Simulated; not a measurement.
# ScGa2, revPBE: a self-consistent calculation at fixed positions

Program: an electronic-structure code (development build), plane waves with its own PAW datasets. The cell is a known structure type with other elements put in, then strained and with its atoms displaced. It was generated, and needn't be a real material.

## Input

Lengths are in Å, energies in eV and positions fractional. Keys for the starting density, mixing and convergence are left out.

```yaml
crystal:
  lattice:
    - [2.172667, 3.770813, 0.001129]
    - [-2.175067, 3.772199, 0.000571]
    - [0.000461, 0.00081, 3.591976]
  atoms:
    - { symbol: Sc, position: [0.991054, 0.013258, 0.002601] }
    - { symbol: Ga, position: [0.34287, 0.342589, 0.493301] }
    - { symbol: Ga, position: [0.660536, 0.671559, 0.537025] }
kpoints:
  mp_grid: { grid: [5, 5, 5], shift: [0.5, 0.0, 0.0] }
magnetization:
  spin_polarized: false
scf:
  occupations: { method: fermi_dirac }
  lower_state_search: "off"
hamiltonian:
  pseudopotentials: { kind: paw }
  xc: revpbe
basis:
  ecutwfc: 420
```

## Result

- Free energy: -9714.4242 eV per cell, -3238.1414 eV per atom (its zero depends on the PAW datasets)
- Energy extrapolated to zero smearing: -9714.4023 eV per cell
- Valence electrons: 37
- k-points at the start of the run: 63
- Spin: not polarised

Electrons near each atom are the smooth valence density's integral over a sphere (radii in Å: Sc 1.40, Ga 1.40). The spheres may overlap, only waves up to 11 Å⁻¹ are summed, and the values aren't ionic charges.

| Atom | Electrons |
|---|---|
| Sc 1 | 9.45 |
| Ga 2 | 12.16 |
| Ga 3 | 12.17 |

Long-wave Fourier components of the smooth valence density, as its integral over the cell times exp(-iG·r), in electrons:

| h k l | d, Å | Re | Im |
|---|---|---|---|
| 1 1 0 | 3.772 | -1.57 | 0.30 |
| 0 1 0 | 3.768 | -2.97 | -0.16 |
| 1 0 0 | 3.766 | -3.58 | 0.54 |
| 0 0 1 | 3.592 | -12.4 | 1.76 |
| 1 1 1 | 2.602 | 14.8 | -1.64 |
| 1 1 -1 | 2.600 | 10.7 | 0.15 |
| 0 1 1 | 2.600 | 11.9 | -1.45 |
| 0 1 -1 | 2.600 | 15.9 | 0.16 |
| 1 0 1 | 2.600 | 12.4 | -0.52 |
| 1 0 -1 | 2.599 | 16.3 | 1.31 |
| 1 2 0 | 2.177 | 19.1 | -1.96 |
| 2 1 0 | 2.176 | 19.1 | -0.83 |
| 1 -1 0 | 2.174 | 19.2 | 1.13 |
| 2 2 0 | 1.886 | -4.04 | 0.66 |

This state isn't known to be the ground state.
